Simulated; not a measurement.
# InSi6Fe6, PBE: a self-consistent calculation at fixed positions

Program: an electronic-structure code (development build), plane waves with its own PAW datasets. The cell is a known structure type with other elements put in, at an estimated volume. It was generated, and needn't be a real material.

## Input

Lengths are in Å, energies in eV and positions fractional. Keys for the starting density, mixing and convergence are left out.

```yaml
crystal:
  lattice:
    - [4.924314, 0.0, 0.0]
    - [-2.462157, 4.264583, 0.0]
    - [0.0, 0.0, 7.854305]
  atoms:
    - { symbol: In, position: [0.0, 0.0, 0.0] }
    - { symbol: Si, position: [0.3333, 0.6667, 0.5] }
    - { symbol: Si, position: [0.6666, 0.3333, 0.5] }
    - { symbol: Si, position: [0.3333, 0.6667, 0.0] }
    - { symbol: Si, position: [0.6666, 0.3333, 0.0] }
    - { symbol: Si, position: [0.0, 0.0, 0.341] }
    - { symbol: Si, position: [0.0, 0.0, 0.659] }
    - { symbol: Fe, position: [0.5, 0.0, 0.248] }
    - { symbol: Fe, position: [0.5, 0.5, 0.248] }
    - { symbol: Fe, position: [0.0, 0.5, 0.248] }
    - { symbol: Fe, position: [0.0, 0.5, 0.752] }
    - { symbol: Fe, position: [0.5, 0.5, 0.752] }
    - { symbol: Fe, position: [0.5, 0.0, 0.752] }
kpoints:
  mp_grid: { grid: [4, 4, 3], shift: [0.0, 0.0, 0.0] }
magnetization:
  spin_polarized: false
scf:
  occupations: { method: cold, width: 0.1521 }
  lower_state_search: "off"
hamiltonian:
  pseudopotentials: { kind: paw }
  xc: pbe
basis:
  ecutwfc: 420
```

## Result

- Free energy: -36296.9706 eV per cell, -2792.0747 eV per atom (its zero depends on the PAW datasets)
- Energy extrapolated to zero smearing: -36296.9510 eV per cell
- Valence electrons: 133
- k-points at the start of the run: 14
- Spin: not polarised

Electrons near each atom are the smooth valence density's integral over a sphere (radii in Å: In 1.40, Si 1.40, Fe 1.40). The spheres may overlap, only waves up to 11 Å⁻¹ are summed, and the values aren't ionic charges.

| Atom | Electrons |
|---|---|
| In 1 | 11.59 |
| Si 2 | 3.62 |
| Si 3 | 3.62 |
| Si 4 | 3.83 |
| Si 5 | 3.83 |
| Si 6 | 3.50 |
| Si 7 | 3.50 |
| Fe 8 | 16.29 |
| Fe 9 | 16.29 |
| Fe 10 | 16.29 |
| Fe 11 | 16.29 |
| Fe 12 | 16.29 |
| Fe 13 | 16.29 |

Long-wave Fourier components of the smooth valence density, as its integral over the cell times exp(-iG·r), in electrons:

| h k l | d, Å | Re | Im |
|---|---|---|---|
| 0 0 1 | 7.854 | 9.32 | 0.00 |
| 0 1 0 | 4.265 | -17.3 | 0.00 |
| 1 0 0 | 4.265 | -17.3 | 0.00 |
| 1 -1 0 | 4.265 | -17.3 | 0.00 |
| 0 0 2 | 3.927 | -63.1 | 0.00 |
| 0 1 1 | 3.748 | 6.64 | 0.00 |
| 0 1 -1 | 3.748 | 6.64 | 0.00 |
| 1 0 1 | 3.748 | 6.64 | 0.00 |
| 1 0 -1 | 3.748 | 6.64 | 0.00 |
| 1 -1 1 | 3.748 | 6.64 | 0.00 |
| 1 -1 -1 | 3.748 | 6.64 | 0.00 |
| 0 1 2 | 2.889 | 27.1 | 0.00 |
| 0 1 -2 | 2.889 | 27.1 | 0.00 |
| 1 0 2 | 2.889 | 27.1 | 0.00 |

This state isn't known to be the ground state.
